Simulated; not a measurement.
# Fe4P4, PBE with spin-orbit coupling: a self-consistent calculation at fixed positions

Program: an electronic-structure code (development build), plane waves with its own PAW datasets. The cell is a known structure type with other elements put in, at an estimated volume. It was generated, and needn't be a real material.

## Input

Lengths are in Å, energies in eV and positions fractional. Keys for the starting density, mixing and convergence are left out.

```yaml
crystal:
  lattice:
    - [5.606066, 0.0, 0.0]
    - [0.0, 5.082406, 0.0]
    - [0.0, 0.0, 3.28514]
  atoms:
    - { symbol: Fe, position: [0.2, 0.005, 0.25], spin: 4, spin_axis: [0.21335, 0.96394, 0.15909] }
    - { symbol: Fe, position: [0.8, 0.995, 0.75], spin: 4, spin_axis: [0.21335, 0.96394, 0.15909] }
    - { symbol: Fe, position: [0.7, 0.495, 0.75], spin: 4, spin_axis: [0.21335, 0.96394, 0.15909] }
    - { symbol: Fe, position: [0.3, 0.505, 0.25], spin: 4, spin_axis: [0.21335, 0.96394, 0.15909] }
    - { symbol: P, position: [0.57, 0.19, 0.25] }
    - { symbol: P, position: [0.43, 0.81, 0.75] }
    - { symbol: P, position: [0.07, 0.31, 0.75] }
    - { symbol: P, position: [0.93, 0.69, 0.25] }
kpoints:
  mp_grid: { grid: [3, 4, 6], shift: [0.5, 0.0, 0.5] }
magnetization:
  noncollinear: true
  spin_orbit: true
scf:
  occupations: { method: gaussian, width: 0.0728 }
hamiltonian:
  pseudopotentials: { kind: paw_fr }
  xc: pbe
basis:
  ecutwfc: 420
```

## Result

- Free energy: -20950.1777 eV per cell, -2618.7722 eV per atom (its zero depends on the PAW datasets)
- Energy extrapolated to zero smearing: -20950.1702 eV per cell
- Valence electrons: 84
- k-points at the start of the run: 36
- Spin: spinor wavefunctions
- Total spin moment of the cell: about (1.8, 0.1, 0.0) μB

Electrons near each atom are the smooth valence density's integral over a sphere (radii in Å: Fe 1.40, P 1.39). The spheres may overlap, only waves up to 11 Å⁻¹ are summed, and the values aren't ionic charges. The spin moments are the program's own, under a smooth weight round each atom that overlaps its neighbours', so an atom can show some of a neighbour's spin and they needn't add up to the total.

| Atom | Electrons | Spin moment (x, y, z), μB |
|---|---|---|
| Fe 1 | 16.53 | 0.46, 0.00, 0.00 |
| Fe 2 | 16.53 | 0.46, 0.00, 0.00 |
| Fe 3 | 16.53 | 0.46, 0.04, 0.00 |
| Fe 4 | 16.53 | 0.46, 0.04, 0.00 |
| P 5 | 5.14 | -0.01, 0.00, 0.00 |
| P 6 | 5.14 | -0.01, 0.00, 0.00 |
| P 7 | 5.14 | -0.01, 0.00, 0.00 |
| P 8 | 5.14 | -0.01, 0.00, 0.00 |

Long-wave Fourier components of the smooth valence density, as its integral over the cell times exp(-iG·r), in electrons:

| h k l | d, Å | Re | Im |
|---|---|---|---|
| 1 1 0 | 3.765 | 12.4 | 0.00 |
| 1 -1 0 | 3.765 | 12.4 | 0.00 |
| 1 0 1 | 2.834 | -39.6 | 0.00 |
| 1 0 -1 | 2.834 | 39.6 | 0.00 |
| 2 0 0 | 2.803 | -31.9 | 0.00 |
| 0 2 0 | 2.541 | 37.8 | 0.00 |
| 1 1 1 | 2.475 | 3.09 | 0.00 |
| 1 1 -1 | 2.475 | -3.09 | 0.00 |
| 1 -1 1 | 2.475 | -3.09 | 0.00 |
| 1 -1 -1 | 2.475 | 3.09 | 0.00 |
| 2 1 0 | 2.454 | -3.45 | 0.00 |
| 2 -1 0 | 2.454 | 3.45 | 0.00 |
| 1 2 0 | 2.314 | -1.32 | 0.00 |
| 1 -2 0 | 2.314 | 1.32 | 0.00 |

This state isn't known to be the ground state.
